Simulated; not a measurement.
# NdSrFe2O5, r2SCAN: a self-consistent calculation at fixed positions

Program: an electronic-structure code (development build), plane waves with its own PAW datasets. The cell is a known structure type with other elements put in, then strained and with its atoms displaced. It was generated, and needn't be a real material.

## Input

Lengths are in Å, energies in eV and positions fractional. Keys for the starting density, mixing and convergence are left out.

```yaml
crystal:
  lattice:
    - [3.938583, -0.052334, -0.050825]
    - [-0.052252, 4.006524, -0.00313]
    - [-0.098024, -0.006046, 7.488949]
  atoms:
    - { symbol: Nd, position: [0.969299, 0.03827, 0.4974] }
    - { symbol: Sr, position: [0.987376, 0.002749, 0.977744] }
    - { symbol: Fe, position: [0.479608, 0.403624, 0.266702] }
    - { symbol: Fe, position: [0.43788, 0.500573, 0.75192] }
    - { symbol: O, position: [0.457658, 0.472966, 0.026731] }
    - { symbol: O, position: [0.501462, 0.983011, 0.30656] }
    - { symbol: O, position: [0.436376, 0.039373, 0.693447] }
    - { symbol: O, position: [0.009725, 0.521402, 0.309593] }
    - { symbol: O, position: [0.020297, 0.548925, 0.676134] }
kpoints:
  mp_grid: { grid: [5, 5, 3], shift: [0.0, 0.0, 0.5] }
magnetization:
  spin_polarized: false
scf:
  occupations: { method: methfessel_paxton, width: 0.0823 }
  lower_state_search: standard
hamiltonian:
  pseudopotentials: { kind: paw }
  xc: r2scan
basis:
  ecutwfc: 500
```

## Result

- Free energy: -22716.1136 eV per cell, -2524.0126 eV per atom (its zero depends on the PAW datasets)
- Energy extrapolated to zero smearing: -22716.1116 eV per cell
- Valence electrons: 86
- k-points at the start of the run: 38
- Spin: not polarised

Electrons near each atom are the smooth valence density's integral over a sphere (radii in Å: Nd 1.40, Sr 1.40, Fe 1.40, O 0.95). The spheres may overlap, only waves up to 11 Å⁻¹ are summed, and the values aren't ionic charges.

| Atom | Electrons |
|---|---|
| Nd 1 | 11.58 |
| Sr 2 | 7.97 |
| Fe 3 | 16.73 |
| Fe 4 | 16.35 |
| O 5 | 5.69 |
| O 6 | 5.76 |
| O 7 | 5.71 |
| O 8 | 5.65 |
| O 9 | 5.75 |

Long-wave Fourier components of the smooth valence density, as its integral over the cell times exp(-iG·r), in electrons:

| h k l | d, Å | Re | Im |
|---|---|---|---|
| 0 0 1 | 7.487 | -8.07 | -0.12 |
| 0 1 0 | 4.005 | -14.0 | -8.87 |
| 1 0 0 | 3.937 | -14.8 | -8.74 |
| 0 0 2 | 3.744 | -20.7 | 2.54 |
| 0 1 -1 | 3.535 | 0.68 | 1.57 |
| 0 1 1 | 3.529 | -11.9 | 0.46 |
| 1 0 -1 | 3.522 | -11.6 | -3.53 |
| 1 0 1 | 3.447 | -1.48 | 1.03 |
| 1 -1 0 | 2.845 | 17.7 | -0.69 |
| 1 1 0 | 2.771 | 15.4 | 14.8 |
| 1 0 -2 | 2.749 | 28.2 | 8.08 |
| 0 1 -2 | 2.738 | 23.4 | 2.06 |
| 0 1 2 | 2.732 | 24.9 | 4.14 |
| 1 0 2 | 2.678 | 24.8 | 6.92 |

This state isn't known to be the ground state.
